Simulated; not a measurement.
# Mg2F2S8, r2SCAN: a self-consistent calculation at fixed positions

Program: an electronic-structure code (development build), plane waves with its own PAW datasets. The cell is a known structure type with other elements put in, at an estimated volume. It was generated, and needn't be a real material.

## Input

Lengths are in Å, energies in eV and positions fractional. Keys for the starting density, mixing and convergence are left out.

```yaml
crystal:
  lattice:
    - [5.575161, 0.0, 0.0]
    - [0.0, 6.748854, 0.0]
    - [-0.095152, 0.0, 5.861875]
  atoms:
    - { symbol: Mg, position: [0.5, 0.675, 0.25] }
    - { symbol: Mg, position: [0.5, 0.325, 0.75] }
    - { symbol: F, position: [0.0, 0.1818, 0.25] }
    - { symbol: F, position: [0.0, 0.8182, 0.75] }
    - { symbol: S, position: [0.22, 0.106, 0.935] }
    - { symbol: S, position: [0.78, 0.106, 0.565] }
    - { symbol: S, position: [0.78, 0.894, 0.065] }
    - { symbol: S, position: [0.22, 0.894, 0.435] }
    - { symbol: S, position: [0.255, 0.377, 0.401] }
    - { symbol: S, position: [0.745, 0.377, 0.099] }
    - { symbol: S, position: [0.745, 0.623, 0.599] }
    - { symbol: S, position: [0.255, 0.623, 0.901] }
kpoints:
  mp_grid: { grid: [3, 3, 3], shift: [0.5, 0.5, 0.0] }
magnetization:
  spin_polarized: false
scf:
  occupations: { method: fermi_dirac, width: 0.0212 }
  lower_state_search: "off"
hamiltonian:
  pseudopotentials: { kind: paw }
  xc: r2scan
basis:
  ecutwfc: 500
```

## Result

- Free energy: -12705.0581 eV per cell, -1058.7548 eV per atom (its zero depends on the PAW datasets)
- Energy extrapolated to zero smearing: -12705.0477 eV per cell
- Valence electrons: 82
- k-points at the start of the run: 10
- Spin: not polarised

Electrons near each atom are the smooth valence density's integral over a sphere (radii in Å: Mg 1.40, F 0.96, S 1.32). The spheres may overlap, only waves up to 11 Å⁻¹ are summed, and the values aren't ionic charges.

| Atom | Electrons |
|---|---|
| Mg 1 | 9.26 |
| Mg 2 | 9.26 |
| F 3 | 6.61 |
| F 4 | 6.61 |
| S 5 | 4.92 |
| S 6 | 4.92 |
| S 7 | 4.92 |
| S 8 | 4.92 |
| S 9 | 5.01 |
| S 10 | 5.01 |
| S 11 | 5.01 |
| S 12 | 5.01 |

Long-wave Fourier components of the smooth valence density, as its integral over the cell times exp(-iG·r), in electrons:

| h k l | d, Å | Re | Im |
|---|---|---|---|
| 0 1 0 | 6.749 | -1.34 | 0.00 |
| 1 0 0 | 5.574 | -1.68 | 0.00 |
| 0 1 1 | 4.426 | 0.96 | 0.00 |
| 0 1 -1 | 4.426 | -0.96 | 0.00 |
| 1 1 0 | 4.298 | 15.0 | 0.00 |
| 1 -1 0 | 4.298 | 15.0 | 0.00 |
| 1 1 -1 | 3.487 | 23.0 | 0.00 |
| 1 -1 -1 | 3.487 | -23.0 | 0.00 |
| 1 1 1 | 3.446 | -22.6 | 0.00 |
| 1 -1 1 | 3.446 | 22.6 | 0.00 |
| 0 2 0 | 3.374 | -12.8 | 0.00 |
| 0 0 2 | 2.931 | -14.7 | 0.00 |
| 0 2 1 | 2.925 | -10.0 | 0.00 |
| 0 2 -1 | 2.925 | 10.0 | 0.00 |

This state isn't known to be the ground state.
